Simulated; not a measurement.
# O7As2Mg2, a composed functional: a self-consistent calculation at fixed positions

Program: an electronic-structure code (development build), plane waves with its own PAW datasets. The cell matches entry 1528705 of the Crystallography Open Database, at 1.027 times its volume per atom.

## Input

Lengths are in Å, energies in eV and positions fractional. Keys for the starting density, mixing and convergence are left out.

```yaml
crystal:
  lattice:
    - [3.321372, 4.291451, 0.0]
    - [3.321372, -4.291451, 0.0]
    - [1.1523, 0.0, -4.663219]
  atoms:
    - { symbol: O, position: [0.395, 0.065, 0.292] }
    - { symbol: O, position: [0.935, 0.605, 0.708] }
    - { symbol: O, position: [0.605, 0.935, 0.708] }
    - { symbol: O, position: [0.065, 0.395, 0.292] }
    - { symbol: As, position: [0.23, 0.23, 0.108] }
    - { symbol: As, position: [0.77, 0.77, 0.892] }
    - { symbol: O, position: [0.406, 0.406, 0.761] }
    - { symbol: O, position: [0.594, 0.594, 0.239] }
    - { symbol: O, position: [0.0, 0.0, 0.0] }
    - { symbol: Mg, position: [0.303, 0.697, 0.5] }
    - { symbol: Mg, position: [0.697, 0.303, 0.5] }
kpoints:
  mp_grid: { grid: [4, 4, 4], shift: [0.0, 0.0, 0.5] }
magnetization:
  spin_polarized: false
scf:
  occupations: { method: methfessel_paxton, width: 0.0217 }
  lower_state_search: "off"
hamiltonian:
  pseudopotentials: { kind: paw }
  xc: { exchange: r2scan, correlation: pbe }
basis:
  ecutwfc: 500
```

## Result

- Free energy: -17565.4776 eV per cell, -1596.8616 eV per atom (its zero depends on the PAW datasets)
- Energy extrapolated to zero smearing: -17565.4776 eV per cell
- Valence electrons: 92
- k-points at the start of the run: 20
- Spin: not polarised

Electrons near each atom are the smooth valence density's integral over a sphere (radii in Å: O 0.95, As 1.40, Mg 1.40). The spheres may overlap, only waves up to 11 Å⁻¹ are summed, and the values aren't ionic charges.

| Atom | Electrons |
|---|---|
| O 1 | 5.87 |
| O 2 | 5.87 |
| O 3 | 5.87 |
| O 4 | 5.87 |
| As 5 | 16.41 |
| As 6 | 16.41 |
| O 7 | 5.78 |
| O 8 | 5.78 |
| O 9 | 5.96 |
| Mg 10 | 9.41 |
| Mg 11 | 9.41 |

Long-wave Fourier components of the smooth valence density, as its integral over the cell times exp(-iG·r), in electrons:

| h k l | d, Å | Re | Im |
|---|---|---|---|
| 0 1 0 | 5.156 | -4.75 | 0.00 |
| 1 0 0 | 5.156 | -4.75 | 0.00 |
| 0 0 1 | 4.663 | 2.71 | 0.00 |
| 1 -1 0 | 4.292 | 16.3 | 0.00 |
| 0 1 1 | 3.845 | -6.70 | 0.00 |
| 1 0 1 | 3.845 | -6.70 | 0.00 |
| 1 1 0 | 3.224 | -15.3 | 0.00 |
| 0 1 -1 | 3.169 | 26.9 | 0.00 |
| 1 0 -1 | 3.169 | 26.9 | 0.00 |
| 1 -1 1 | 3.158 | 34.5 | 0.00 |
| 1 -1 -1 | 3.158 | 34.5 | 0.00 |
| 1 1 1 | 3.011 | -35.3 | 0.00 |
| 1 -2 0 | 2.615 | 8.66 | 0.00 |
| 2 -1 0 | 2.615 | 8.66 | 0.00 |

This state isn't known to be the ground state.
